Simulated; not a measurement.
# VSe6LuP2, PBE: a self-consistent calculation at fixed positions

Program: an electronic-structure code (development build), plane waves with its own PAW datasets. The cell is a known structure type with other elements put in, then strained and with its atoms displaced. It was generated, and needn't be a real material.

## Input

Lengths are in Å, energies in eV and positions fractional. Keys for the starting density, mixing and convergence are left out.

```yaml
crystal:
  lattice:
    - [6.313866, 0.075384, -0.021342]
    - [3.091417, -5.402031, 0.074124]
    - [2.034521, 0.126872, -6.778672]
  atoms:
    - { symbol: V, position: [0.346866, 0.32591, 0.972122] }
    - { symbol: Se, position: [0.40421, 0.646792, 0.746945] }
    - { symbol: Se, position: [0.973579, 0.653223, 0.255605] }
    - { symbol: Lu, position: [0.667708, 0.657275, 0.023816] }
    - { symbol: Se, position: [0.746989, 0.040784, 0.741615] }
    - { symbol: Se, position: [0.217321, 0.061783, 0.279136] }
    - { symbol: P, position: [0.048497, 0.007169, 0.844248] }
    - { symbol: P, position: [0.987604, 0.966351, 0.135561] }
    - { symbol: Se, position: [0.581935, 0.310754, 0.253642] }
    - { symbol: Se, position: [0.088566, 0.317311, 0.72895] }
kpoints:
  mp_grid: { grid: [4, 4, 3], shift: [0.0, 0.0, 0.0] }
magnetization:
  spin_polarized: false
scf:
  occupations: { method: fermi_dirac }
  lower_state_search: "off"
hamiltonian:
  pseudopotentials: { kind: paw }
  xc: pbe
basis:
  ecutwfc: 420
```

## Result

- Free energy: -51974.0830 eV per cell, -5197.4083 eV per atom (its zero depends on the PAW datasets)
- Energy extrapolated to zero smearing: -51973.9401 eV per cell
- Valence electrons: 144
- k-points at the start of the run: 26
- Spin: not polarised

Electrons near each atom are the smooth valence density's integral over a sphere (radii in Å: V 1.40, Se 1.40, Lu 1.40, P 1.39). The spheres may overlap, only waves up to 11 Å⁻¹ are summed, and the values aren't ionic charges.

| Atom | Electrons |
|---|---|
| V 1 | 12.06 |
| Se 2 | 15.11 |
| Se 3 | 15.25 |
| Lu 4 | 22.82 |
| Se 5 | 15.22 |
| Se 6 | 15.01 |
| P 7 | 5.54 |
| P 8 | 5.34 |
| Se 9 | 15.03 |
| Se 10 | 15.20 |

Long-wave Fourier components of the smooth valence density, as its integral over the cell times exp(-iG·r), in electrons:

| h k l | d, Å | Re | Im |
|---|---|---|---|
| 0 0 1 | 6.769 | 32.4 | -0.92 |
| 0 1 0 | 5.437 | -10.9 | -3.11 |
| 1 0 0 | 5.312 | -5.71 | 3.18 |
| 1 1 0 | 5.249 | -4.70 | -3.34 |
| 1 0 1 | 4.866 | -12.0 | 7.92 |
| 1 1 1 | 4.727 | -8.19 | -0.03 |
| 0 1 -1 | 4.304 | -16.9 | 9.42 |
| 0 1 1 | 4.177 | -10.6 | 11.2 |
| 1 1 -1 | 3.740 | -9.15 | -12.7 |
| 1 0 -1 | 3.719 | -15.5 | 14.0 |
| 0 0 2 | 3.385 | -43.8 | -1.59 |
| 1 0 2 | 3.285 | -6.64 | 11.9 |
| 1 1 2 | 3.213 | -19.5 | -12.0 |
| 1 -1 0 | 3.127 | 28.6 | -0.50 |

This state isn't known to be the ground state.
